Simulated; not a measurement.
# Os2Sb4, PBE with spin-orbit coupling: a self-consistent calculation at fixed positions

Program: an electronic-structure code (development build), plane waves with its own PAW datasets. The cell matches entry 4340967 of the Crystallography Open Database, at 1.012 times its volume per atom.

## Input

Lengths are in Å, energies in eV and positions fractional. Keys for the starting density, mixing and convergence are left out.

```yaml
crystal:
  lattice:
    - [5.961548, 0.0, 0.0]
    - [0.0, 6.722542, 0.0]
    - [0.0, 0.0, 3.217054]
  atoms:
    - { symbol: Os, position: [0.0, 0.0, 0.0], spin: 2, spin_axis: [0.0, 0.0, 1.0] }
    - { symbol: Os, position: [0.5, 0.5, 0.5], spin: 2, spin_axis: [0.0, 0.0, 1.0] }
    - { symbol: Sb, position: [0.18045, 0.35889, 0.0] }
    - { symbol: Sb, position: [0.81955, 0.64111, 0.0] }
    - { symbol: Sb, position: [0.68045, 0.14111, 0.5] }
    - { symbol: Sb, position: [0.31955, 0.85889, 0.5] }
kpoints:
  mp_grid: { grid: [3, 3, 6], shift: [0.5, 0.5, 0.0] }
magnetization:
  noncollinear: true
  spin_orbit: true
scf:
  occupations: { method: fermi_dirac, width: 0.0132 }
hamiltonian:
  pseudopotentials: { kind: paw_fr }
  xc: pbe
basis:
  ecutwfc: 420
```

## Result

- Free energy: -48775.1075 eV per cell, -8129.1846 eV per atom (its zero depends on the PAW datasets)
- Energy extrapolated to zero smearing: -48775.1075 eV per cell
- Valence electrons: 92
- k-points at the start of the run: 16
- Spin: spinor wavefunctions, with every site's spin moment under 0.01 μB

Electrons near each atom are the smooth valence density's integral over a sphere (radii in Å: Os 1.40, Sb 1.40). The spheres may overlap, only waves up to 11 Å⁻¹ are summed, and the values aren't ionic charges.

| Atom | Electrons |
|---|---|
| Os 1 | 14.97 |
| Os 2 | 14.97 |
| Sb 3 | 13.28 |
| Sb 4 | 13.28 |
| Sb 5 | 13.28 |
| Sb 6 | 13.28 |

Long-wave Fourier components of the smooth valence density, as its integral over the cell times exp(-iG·r), in electrons:

| h k l | d, Å | Re | Im |
|---|---|---|---|
| 1 1 0 | 4.460 | 12.3 | 0.00 |
| 1 -1 0 | 4.460 | 12.3 | 0.00 |
| 0 2 0 | 3.361 | 12.4 | 0.00 |
| 2 0 0 | 2.981 | -4.60 | 0.00 |
| 1 2 0 | 2.928 | 30.6 | 0.00 |
| 1 -2 0 | 2.928 | -30.6 | 0.00 |
| 0 1 1 | 2.902 | -4.21 | 0.00 |
| 0 1 -1 | 2.902 | -4.21 | 0.00 |
| 1 0 1 | 2.831 | 31.6 | 0.00 |
| 1 0 -1 | 2.831 | 31.6 | 0.00 |
| 2 1 0 | 2.725 | -19.4 | 0.00 |
| 2 -1 0 | 2.725 | 19.4 | 0.00 |
| 1 1 1 | 2.609 | -22.0 | 0.00 |
| 1 1 -1 | 2.609 | -22.0 | 0.00 |

This state isn't known to be the ground state.
